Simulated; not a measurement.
# MgMo, PBE: a self-consistent calculation at fixed positions

Program: an electronic-structure code (development build), plane waves with its own PAW datasets. The cell is a known structure type with other elements put in, at an estimated volume. It was generated, and needn't be a real material.

## Input

Lengths are in Å, energies in eV and positions fractional. Keys for the starting density, mixing and convergence are left out.

```yaml
crystal:
  lattice:
    - [0.0, 2.362263, 2.362263]
    - [2.362263, 0.0, 2.362263]
    - [2.362263, 2.362263, 0.0]
  atoms:
    - { symbol: Mg, position: [0.0, 0.0, 0.0] }
    - { symbol: Mo, position: [0.5, 0.5, 0.5] }
kpoints:
  mp_grid: { grid: [7, 7, 7], shift: [0.0, 0.0, 0.0] }
magnetization:
  spin_polarized: false
scf:
  occupations: { method: gaussian, width: 0.1146 }
  lower_state_search: "off"
hamiltonian:
  pseudopotentials: { kind: paw }
  xc: pbe
basis:
  ecutwfc: 420
```

## Result

- Free energy: -6875.3702 eV per cell, -3437.6851 eV per atom (its zero depends on the PAW datasets)
- Energy extrapolated to zero smearing: -6875.3645 eV per cell
- Valence electrons: 24
- k-points at the start of the run: 20
- Spin: not polarised

Electrons near each atom are the smooth valence density's integral over a sphere (radii in Å: Mg 1.40, Mo 1.40). The spheres may overlap, only waves up to 11 Å⁻¹ are summed, and the values aren't ionic charges.

| Atom | Electrons |
|---|---|
| Mg 1 | 10.53 |
| Mo 2 | 13.01 |

Long-wave Fourier components of the smooth valence density, as its integral over the cell times exp(-iG·r), in electrons:

| h k l | d, Å | Re | Im |
|---|---|---|---|
| 0 0 1 | 2.728 | -0.13 | 0.00 |
| 0 1 0 | 2.728 | -0.13 | 0.00 |
| 1 0 0 | 2.728 | -0.13 | 0.00 |
| 1 1 1 | 2.728 | -0.13 | 0.00 |
| 0 1 1 | 2.362 | 12.0 | 0.00 |
| 1 0 1 | 2.362 | 12.0 | 0.00 |
| 1 1 0 | 2.362 | 12.0 | 0.00 |
| 0 1 -1 | 1.670 | 8.01 | 0.00 |
| 1 0 -1 | 1.670 | 8.01 | 0.00 |
| 1 1 2 | 1.670 | 8.01 | 0.00 |
| 1 2 1 | 1.670 | 8.01 | 0.00 |
| 1 -1 0 | 1.670 | 8.01 | 0.00 |
| 2 1 1 | 1.670 | 8.01 | 0.00 |
| 0 1 2 | 1.425 | 2.41 | 0.00 |

This state isn't known to be the ground state.
